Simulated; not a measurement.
# KFO3, ωPBEh: a self-consistent calculation at fixed positions

Program: an electronic-structure code (development build), plane waves with its own PAW datasets. The cell is a known structure type with other elements put in, at an estimated volume. It was generated, and needn't be a real material.

## Input

Lengths are in Å, energies in eV and positions fractional. Keys for the starting density, mixing and convergence are left out.

```yaml
crystal:
  lattice:
    - [2.817333, 1.626588, 3.134136]
    - [-2.817333, 1.626588, 3.134136]
    - [0.0, -3.253176, 3.134136]
  atoms:
    - { symbol: K, position: [0.0, 0.0, 0.0] }
    - { symbol: F, position: [0.405, 0.405, 0.405] }
    - { symbol: O, position: [0.565, 0.172, 0.565] }
    - { symbol: O, position: [0.565, 0.565, 0.172] }
    - { symbol: O, position: [0.172, 0.565, 0.565] }
kpoints:
  mp_grid: { grid: [3, 3, 3], shift: [0, 0, 0] }
magnetization:
  spin_polarized: false
scf:
  occupations: { method: cold, width: 0.0424 }
hamiltonian:
  pseudopotentials: { kind: paw }
  xc: wpbeh
basis:
  ecutwfc: 420
```

## Result

The hybrid ran on the mesh above. Its free energy and density were then corrected to a 4×4×4 mesh, by adding the change that a PBE run showed between the two meshes.

- Free energy: -4033.0832 eV per cell, -806.6166 eV per atom (its zero depends on the PAW datasets)
- Valence electrons: 34
- k-points at the start of the run: 6
- Spin: not polarised

Electrons near each atom are the smooth valence density's integral over a sphere (radii in Å: K 1.40, F 0.96, O 0.95). The spheres may overlap, only waves up to 11 Å⁻¹ are summed, and the values aren't ionic charges.

| Atom | Electrons |
|---|---|
| K 1 | 7.80 |
| F 2 | 7.51 |
| O 3 | 5.84 |
| O 4 | 5.84 |
| O 5 | 5.84 |

Long-wave Fourier components of the smooth valence density, as its integral over the cell times exp(-iG·r), in electrons:

| h k l | d, Å | Re | Im |
|---|---|---|---|
| 0 1 0 | 4.331 | -5.40 | -3.69 |
| 1 0 0 | 4.331 | -5.40 | -3.69 |
| 0 0 1 | 4.331 | -5.40 | -3.69 |
| 1 1 0 | 3.386 | 10.0 | 10.7 |
| 0 1 1 | 3.386 | 10.0 | 10.7 |
| 1 0 1 | 3.386 | 10.0 | 10.7 |
| 1 1 1 | 3.134 | 2.21 | -17.6 |
| 0 1 -1 | 2.817 | 6.80 | 0.00 |
| 1 -1 0 | 2.817 | 6.80 | 0.00 |
| 1 0 -1 | 2.817 | 6.80 | 0.00 |
| 1 1 -1 | 2.362 | 7.49 | -7.82 |
| 1 -1 1 | 2.362 | 7.49 | -7.82 |
| 1 -1 -1 | 2.362 | 7.49 | 7.82 |
| 0 2 0 | 2.166 | 7.41 | -3.80 |

This state isn't known to be the ground state.
